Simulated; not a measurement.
# La4PdO7, a composed functional +U: a self-consistent calculation at fixed positions

Program: an electronic-structure code (development build), plane waves with its own PAW datasets. The cell is disordered. It was generated, and needn't be a real material.

## Input

Lengths are in Å, energies in eV and positions fractional. Keys for the starting density, mixing and convergence are left out.

```yaml
crystal:
  lattice:
    - [5.61791, 0.207888, -0.226685]
    - [0.736701, 6.26624, -0.216898]
    - [0.430647, 0.315443, 5.776491]
  atoms:
    - { symbol: La, position: [0.487709, 0.249454, 0.971617] }
    - { symbol: La, position: [0.780732, 0.177056, 0.469503] }
    - { symbol: La, position: [0.273893, 0.858845, 0.285213] }
    - { symbol: La, position: [0.817895, 0.618893, 0.132573] }
    - { symbol: Pd, position: [0.167638, 0.710039, 0.76424] }
    - { symbol: O, position: [0.037275, 0.43654, 0.63072] }
    - { symbol: O, position: [0.198955, 0.342811, 0.313707] }
    - { symbol: O, position: [0.749843, 0.789365, 0.729574] }
    - { symbol: O, position: [0.382962, 0.508789, 0.518234] }
    - { symbol: O, position: [0.045004, 0.247853, 0.056898] }
    - { symbol: O, position: [0.32951, 0.100272, 0.61539] }
    - { symbol: O, position: [0.480914, 0.823635, 0.881141] }
kpoints:
  mp_grid: { grid: [3, 3, 3], shift: [0.5, 0.0, 0.0] }
magnetization:
  spin_polarized: false
scf:
  occupations: { method: fermi_dirac }
  lower_state_search: "off"
hamiltonian:
  pseudopotentials: { kind: paw }
  xc: { exchange: r2scan, correlation: pbe }
  hubbard:
    projectors: all-electron-ortho-atomic
    sites: [{ species: Pd, l: d, u_eff: 1.04 }]
basis:
  ecutwfc: 500
```

## Result

- Free energy: -36013.8179 eV per cell, -3001.1515 eV per atom (its zero depends on the PAW datasets)
- Energy extrapolated to zero smearing: -36013.7450 eV per cell
- Valence electrons: 104
- k-points at the start of the run: 14
- Spin: not polarised

Electrons near each atom are the smooth valence density's integral over a sphere (radii in Å: La 1.40, Pd 1.40, O 0.95). The spheres may overlap, only waves up to 11 Å⁻¹ are summed, and the values aren't ionic charges.

| Atom | Electrons |
|---|---|
| La 1 | 8.18 |
| La 2 | 8.14 |
| La 3 | 8.26 |
| La 4 | 8.25 |
| Pd 5 | 17.34 |
| O 6 | 5.47 |
| O 7 | 5.41 |
| O 8 | 5.45 |
| O 9 | 5.50 |
| O 10 | 5.53 |
| O 11 | 5.54 |
| O 12 | 5.56 |

Eigenvalues of the Hubbard occupation matrices (for one spin):

- Pd 5 4d: 0.76 0.89 0.92 0.95 0.96

Long-wave Fourier components of the smooth valence density, as its integral over the cell times exp(-iG·r), in electrons:

| h k l | d, Å | Re | Im |
|---|---|---|---|
| 0 1 0 | 6.236 | -6.50 | 6.92 |
| 0 0 1 | 5.796 | -2.18 | 12.8 |
| 1 0 0 | 5.556 | 3.85 | -19.2 |
| 1 1 0 | 4.506 | -4.95 | 3.66 |
| 0 1 1 | 4.295 | -15.2 | 4.99 |
| 0 1 -1 | 4.197 | 17.4 | 5.87 |
| 1 0 1 | 4.077 | 4.68 | 4.43 |
| 1 0 -1 | 3.948 | -7.90 | 5.01 |
| 1 -1 0 | 3.864 | -13.5 | 1.57 |
| 1 1 1 | 3.634 | -17.5 | -3.95 |
| 1 1 -1 | 3.486 | 6.14 | -6.49 |
| 1 -1 1 | 3.227 | 2.28 | -16.5 |
| 1 -1 -1 | 3.203 | -0.17 | 4.95 |
| 0 2 0 | 3.118 | -21.6 | -0.95 |

This state isn't known to be the ground state.
